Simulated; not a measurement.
# Na2V2F4O4, r2SCAN: a self-consistent calculation at fixed positions

Program: an electronic-structure code (development build), plane waves with its own PAW datasets. The cell is strained, with displaced atoms. It was generated, and needn't be a real material.

## Input

Lengths are in Å, energies in eV and positions fractional. Keys for the starting density, mixing and convergence are left out.

```yaml
crystal:
  lattice:
    - [6.30525696, -0.13944901, -0.06747757]
    - [-0.0782344, 3.46871781, 0.08346754]
    - [-2.5384227, 0.21201027, 6.88662387]
  atoms:
    - { symbol: Na, position: [0.63133711, 0.74275791, 0.20648391] }
    - { symbol: Na, position: [0.37176409, 0.24464183, 0.79001642] }
    - { symbol: V, position: [0.13307831, 0.24360048, 0.22095835] }
    - { symbol: V, position: [0.86694132, 0.75035726, 0.78889288] }
    - { symbol: F, position: [0.61607872, 0.73246365, 0.88173649] }
    - { symbol: F, position: [0.37974744, 0.22981825, 0.11490491] }
    - { symbol: F, position: [0.13570791, 0.72988597, 0.75613138] }
    - { symbol: F, position: [0.85952993, 0.2308385, 0.24254481] }
    - { symbol: O, position: [0.90678287, 0.22889348, 0.85933826] }
    - { symbol: O, position: [0.0904556, 0.727989, 0.14362957] }
    - { symbol: O, position: [0.7124186, 0.75321556, 0.55359628] }
    - { symbol: O, position: [0.28436363, 0.26036876, 0.44380861] }
kpoints:
  mp_grid: { grid: [3, 5, 3], shift: [0.0, 0.0, 0.0] }
magnetization:
  spin_polarized: false
scf:
  occupations: { method: tetrahedron }
  lower_state_search: "off"
hamiltonian:
  pseudopotentials: { kind: paw }
  xc: r2scan
basis:
  ecutwfc: 500
```

## Result

- Free energy: -14336.1276 eV per cell, -1194.6773 eV per atom (its zero depends on the PAW datasets)
- Valence electrons: 96
- k-points at the start of the run: 23
- Spin: not polarised

Electrons near each atom are the smooth valence density's integral over a sphere (radii in Å: Na 1.40, V 1.40, F 0.96, O 0.95). The spheres may overlap, only waves up to 11 Å⁻¹ are summed, and the values aren't ionic charges.

| Atom | Electrons |
|---|---|
| Na 1 | 8.44 |
| Na 2 | 8.43 |
| V 3 | 14.63 |
| V 4 | 14.36 |
| F 5 | 6.77 |
| F 6 | 6.75 |
| F 7 | 6.78 |
| F 8 | 6.79 |
| O 9 | 5.81 |
| O 10 | 5.80 |
| O 11 | 5.64 |
| O 12 | 5.74 |

Long-wave Fourier components of the smooth valence density, as its integral over the cell times exp(-iG·r), in electrons:

| h k l | d, Å | Re | Im |
|---|---|---|---|
| 0 0 1 | 6.853 | 16.1 | -0.14 |
| 1 0 0 | 5.891 | 9.45 | 0.18 |
| 1 0 -1 | 5.544 | 10.5 | 0.92 |
| 1 0 1 | 3.844 | -6.14 | 0.19 |
| 1 0 -2 | 3.561 | -7.92 | -0.40 |
| 0 1 0 | 3.463 | 0.11 | 0.01 |
| 0 0 2 | 3.427 | -33.1 | 0.78 |
| 0 1 1 | 3.150 | -17.5 | -0.50 |
| 2 0 -1 | 3.140 | 26.1 | 0.03 |
| 0 1 -1 | 3.035 | 17.6 | 1.32 |
| 1 -1 -1 | 3.022 | -15.3 | -0.83 |
| 1 -1 0 | 3.019 | 24.8 | 0.55 |
| 1 1 0 | 2.953 | -24.1 | 0.66 |
| 2 0 0 | 2.946 | -7.67 | -0.12 |

This state isn't known to be the ground state.
